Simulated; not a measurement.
# S8Lu4Ir4, a composed functional: a self-consistent calculation at fixed positions

Program: an electronic-structure code (development build), plane waves with its own PAW datasets. The cell is a known structure type with other elements put in, at an estimated volume. It was generated, and needn't be a real material.

## Input

Lengths are in Å, energies in eV and positions fractional. Keys for the starting density, mixing and convergence are left out.

```yaml
crystal:
  lattice:
    - [13.416206, 0.0, 0.0]
    - [0.0, 3.989379, 0.0]
    - [0.0, 0.0, 6.367867]
  atoms:
    - { symbol: S, position: [0.4614, 0.25, 0.7631] }
    - { symbol: S, position: [0.0386, 0.75, 0.2631] }
    - { symbol: S, position: [0.9614, 0.25, 0.7369] }
    - { symbol: S, position: [0.5386, 0.75, 0.2369] }
    - { symbol: S, position: [0.2904, 0.25, 0.2282] }
    - { symbol: S, position: [0.2096, 0.75, 0.7282] }
    - { symbol: S, position: [0.7904, 0.25, 0.2718] }
    - { symbol: S, position: [0.7096, 0.75, 0.7718] }
    - { symbol: Lu, position: [0.13486, 0.25, 0.49455] }
    - { symbol: Lu, position: [0.36514, 0.75, 0.99455] }
    - { symbol: Lu, position: [0.63486, 0.25, 0.00545] }
    - { symbol: Lu, position: [0.86514, 0.75, 0.50545] }
    - { symbol: Ir, position: [0.4443, 0.25, 0.3944] }
    - { symbol: Ir, position: [0.0557, 0.75, 0.8944] }
    - { symbol: Ir, position: [0.9443, 0.25, 0.1056] }
    - { symbol: Ir, position: [0.5557, 0.75, 0.6056] }
kpoints:
  mp_grid: { grid: [2, 5, 3], shift: [0.0, 0.5, 0.5] }
magnetization:
  spin_polarized: false
scf:
  occupations: { method: gaussian, width: 0.0293 }
  lower_state_search: "off"
hamiltonian:
  pseudopotentials: { kind: paw }
  xc: { exchange: slater, correlation: pbe }
basis:
  ecutwfc: 420
```

## Result

- Free energy: -110769.4692 eV per cell, -6923.0918 eV per atom (its zero depends on the PAW datasets)
- Energy extrapolated to zero smearing: -110769.4636 eV per cell
- Valence electrons: 216
- k-points at the start of the run: 12
- Spin: not polarised

Electrons near each atom are the smooth valence density's integral over a sphere (radii in Å: S 1.32, Lu 1.40, Ir 1.40). The spheres may overlap, only waves up to 11 Å⁻¹ are summed, and the values aren't ionic charges.

| Atom | Electrons |
|---|---|
| S 1 | 5.42 |
| S 2 | 5.42 |
| S 3 | 5.42 |
| S 4 | 5.42 |
| S 5 | 5.41 |
| S 6 | 5.41 |
| S 7 | 5.41 |
| S 8 | 5.41 |
| Lu 9 | 22.87 |
| Lu 10 | 22.87 |
| Lu 11 | 22.87 |
| Lu 12 | 22.87 |
| Ir 13 | 15.94 |
| Ir 14 | 15.94 |
| Ir 15 | 15.94 |
| Ir 16 | 15.94 |

Long-wave Fourier components of the smooth valence density, as its integral over the cell times exp(-iG·r), in electrons:

| h k l | d, Å | Re | Im |
|---|---|---|---|
| 2 0 0 | 6.708 | 35.0 | 0.00 |
| 1 0 1 | 5.753 | -17.4 | 0.00 |
| 1 0 -1 | 5.753 | -17.4 | 0.00 |
| 2 0 1 | 4.618 | 18.8 | 0.00 |
| 2 0 -1 | 4.618 | -18.8 | 0.00 |
| 3 0 1 | 3.660 | 81.1 | 0.00 |
| 3 0 -1 | 3.660 | 81.1 | 0.00 |
| 2 1 0 | 3.429 | -32.5 | 0.00 |
| 2 -1 0 | 3.429 | 32.5 | 0.00 |
| 0 1 1 | 3.381 | -29.6 | 0.00 |
| 0 1 -1 | 3.381 | 29.6 | 0.00 |
| 4 0 0 | 3.354 | -49.9 | 0.00 |
| 1 1 1 | 3.278 | 63.5 | 0.00 |
| 1 1 -1 | 3.278 | 63.5 | 0.00 |

This state isn't known to be the ground state.
